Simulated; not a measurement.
# RhFe, PBE: a self-consistent calculation at fixed positions

Program: an electronic-structure code (development build), plane waves with its own PAW datasets. The cell matches entry 1541194 of the Crystallography Open Database, at 1.050 times its volume per atom.

## Input

Lengths are in Å, energies in eV and positions fractional. Keys for the starting density, mixing and convergence are left out.

```yaml
crystal:
  lattice:
    - [3.041922, 0.0, 0.0]
    - [0.0, 3.041922, 0.0]
    - [0.0, 0.0, 3.041922]
  atoms:
    - { symbol: Rh, position: [0.5, 0.5, 0.5] }
    - { symbol: Fe, position: [0.0, 0.0, 0.0] }
kpoints:
  mp_grid: { grid: [6, 6, 6], shift: [0.0, 0.0, 0.0] }
magnetization:
  spin_polarized: false
scf:
  occupations: { method: fermi_dirac }
  lower_state_search: "off"
hamiltonian:
  pseudopotentials: { kind: paw }
  xc: pbe
basis:
  ecutwfc: 420
```

## Result

- Free energy: -10882.3474 eV per cell, -5441.1737 eV per atom (its zero depends on the PAW datasets)
- Energy extrapolated to zero smearing: -10882.2299 eV per cell
- Valence electrons: 33
- k-points at the start of the run: 20
- Spin: not polarised

Electrons near each atom are the smooth valence density's integral over a sphere (radii in Å: Rh 1.40, Fe 1.40). The spheres may overlap, only waves up to 11 Å⁻¹ are summed, and the values aren't ionic charges.

| Atom | Electrons |
|---|---|
| Rh 1 | 16.23 |
| Fe 2 | 15.63 |

Long-wave Fourier components of the smooth valence density, as its integral over the cell times exp(-iG·r), in electrons:

| h k l | d, Å | Re | Im |
|---|---|---|---|
| 0 0 1 | 3.042 | 0.71 | 0.00 |
| 0 1 0 | 3.042 | 0.71 | 0.00 |
| 1 0 0 | 3.042 | 0.71 | 0.00 |
| 0 1 1 | 2.151 | 16.3 | 0.00 |
| 0 1 -1 | 2.151 | 16.3 | 0.00 |
| 1 0 1 | 2.151 | 16.3 | 0.00 |
| 1 0 -1 | 2.151 | 16.3 | 0.00 |
| 1 1 0 | 2.151 | 16.3 | 0.00 |
| 1 -1 0 | 2.151 | 16.3 | 0.00 |
| 1 1 1 | 1.756 | 1.98 | 0.00 |
| 1 1 -1 | 1.756 | 1.98 | 0.00 |
| 1 -1 1 | 1.756 | 1.98 | 0.00 |
| 1 -1 -1 | 1.756 | 1.98 | 0.00 |
| 0 0 2 | 1.521 | 10.0 | 0.00 |

This state isn't known to be the ground state.
